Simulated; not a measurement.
# P4Ni4Y2Li3O6H3, r2SCAN: a self-consistent calculation at fixed positions

Program: an electronic-structure code (development build), plane waves with its own PAW datasets. The cell is a stack of two films. It was generated, and needn't be a real material.

## Input

Lengths are in Å, energies in eV and positions fractional. Keys for the starting density, mixing and convergence are left out.

```yaml
crystal:
  lattice:
    - [3.443062, 0.004001, -0.016518]
    - [1.715922, -4.814759, -0.000217]
    - [-0.076435, -0.026545, 16.006762]
  atoms:
    - { symbol: P, position: [0.343021, 0.480047, 0.187083] }
    - { symbol: P, position: [0.191056, 0.768635, 0.453646] }
    - { symbol: P, position: [0.555792, 0.063044, 0.254342] }
    - { symbol: P, position: [0.410364, 0.347639, 0.522973] }
    - { symbol: Ni, position: [0.727525, 0.704475, 0.152527] }
    - { symbol: Ni, position: [0.586966, 0.993634, 0.419665] }
    - { symbol: Ni, position: [0.302939, 0.546486, 0.01644] }
    - { symbol: Ni, position: [0.171065, 0.838385, 0.286571] }
    - { symbol: "Y", position: [0.013973, 0.128589, 0.08687] }
    - { symbol: "Y", position: [0.862892, 0.412748, 0.355678] }
    - { symbol: Li, position: [0.898545, 0.185068, 0.600887] }
    - { symbol: Li, position: [0.322454, 0.302351, 0.729856] }
    - { symbol: Li, position: [0.801648, 0.408336, 0.858806] }
    - { symbol: O, position: [0.453979, 0.066926, 0.649594] }
    - { symbol: O, position: [0.913843, 0.170604, 0.780383] }
    - { symbol: O, position: [0.354267, 0.275186, 0.911613] }
    - { symbol: O, position: [0.711185, 0.526191, 0.676941] }
    - { symbol: O, position: [0.163784, 0.64843, 0.805006] }
    - { symbol: O, position: [0.619837, 0.744264, 0.938464] }
    - { symbol: H, position: [0.625528, 0.709661, 0.661884] }
    - { symbol: H, position: [0.094811, 0.825777, 0.796351] }
    - { symbol: H, position: [0.527193, 0.944659, 0.927786] }
kpoints:
  mp_grid: { grid: [6, 4, 2], shift: [0.0, 0.0, 0.5] }
magnetization:
  spin_polarized: false
scf:
  occupations: { method: fermi_dirac, width: 0.0202 }
  lower_state_search: "off"
hamiltonian:
  pseudopotentials: { kind: paw }
  xc: r2scan
basis:
  ecutwfc: 500
```

## Result

- Free energy: -38206.5791 eV per cell, -1736.6627 eV per atom (its zero depends on the PAW datasets)
- Energy extrapolated to zero smearing: -38206.5663 eV per cell
- Valence electrons: 162
- k-points at the start of the run: 24
- Spin: not polarised

Electrons near each atom are the smooth valence density's integral over a sphere (radii in Å: P 1.39, Ni 1.38, Y 1.40, Li 1.40, O 0.95, H 0.66). The spheres may overlap, only waves up to 11 Å⁻¹ are summed, and the values aren't ionic charges.

| Atom | Electrons |
|---|---|
| P 1 | 5.22 |
| P 2 | 5.00 |
| P 3 | 5.26 |
| P 4 | 4.37 |
| Ni 5 | 18.17 |
| Ni 6 | 18.20 |
| Ni 7 | 17.30 |
| Ni 8 | 18.25 |
| Y 9 | 8.83 |
| Y 10 | 8.96 |
| Li 11 | 3.75 |
| Li 12 | 4.15 |
| Li 13 | 4.12 |
| O 14 | 5.48 |
| O 15 | 5.39 |
| O 16 | 5.43 |
| O 17 | 5.72 |
| O 18 | 5.73 |
| O 19 | 5.71 |
| H 20 | 1.20 |
| H 21 | 1.36 |
| H 22 | 1.03 |

Long-wave Fourier components of the smooth valence density, as its integral over the cell times exp(-iG·r), in electrons:

| h k l | d, Å | Re | Im |
|---|---|---|---|
| 0 0 1 | 16.006 | 10.5 | -30.0 |
| 0 0 2 | 8.003 | -4.34 | 6.41 |
| 0 0 3 | 5.335 | 12.1 | -15.6 |
| 0 1 0 | 4.817 | -1.55 | 17.7 |
| 0 1 1 | 4.617 | -2.49 | -1.60 |
| 0 1 -1 | 4.608 | -53.3 | 21.6 |
| 0 1 2 | 4.133 | -4.98 | 4.00 |
| 0 1 -2 | 4.121 | -10.0 | -20.8 |
| 0 0 4 | 4.002 | -5.43 | 8.13 |
| 0 1 3 | 3.581 | -11.0 | -6.62 |
| 0 1 -3 | 3.569 | 1.18 | -0.96 |
| 1 0 0 | 3.244 | -11.3 | -1.85 |
| 1 1 0 | 3.240 | -3.20 | 3.19 |
| 0 0 5 | 3.201 | 6.66 | -5.74 |

This state isn't known to be the ground state.
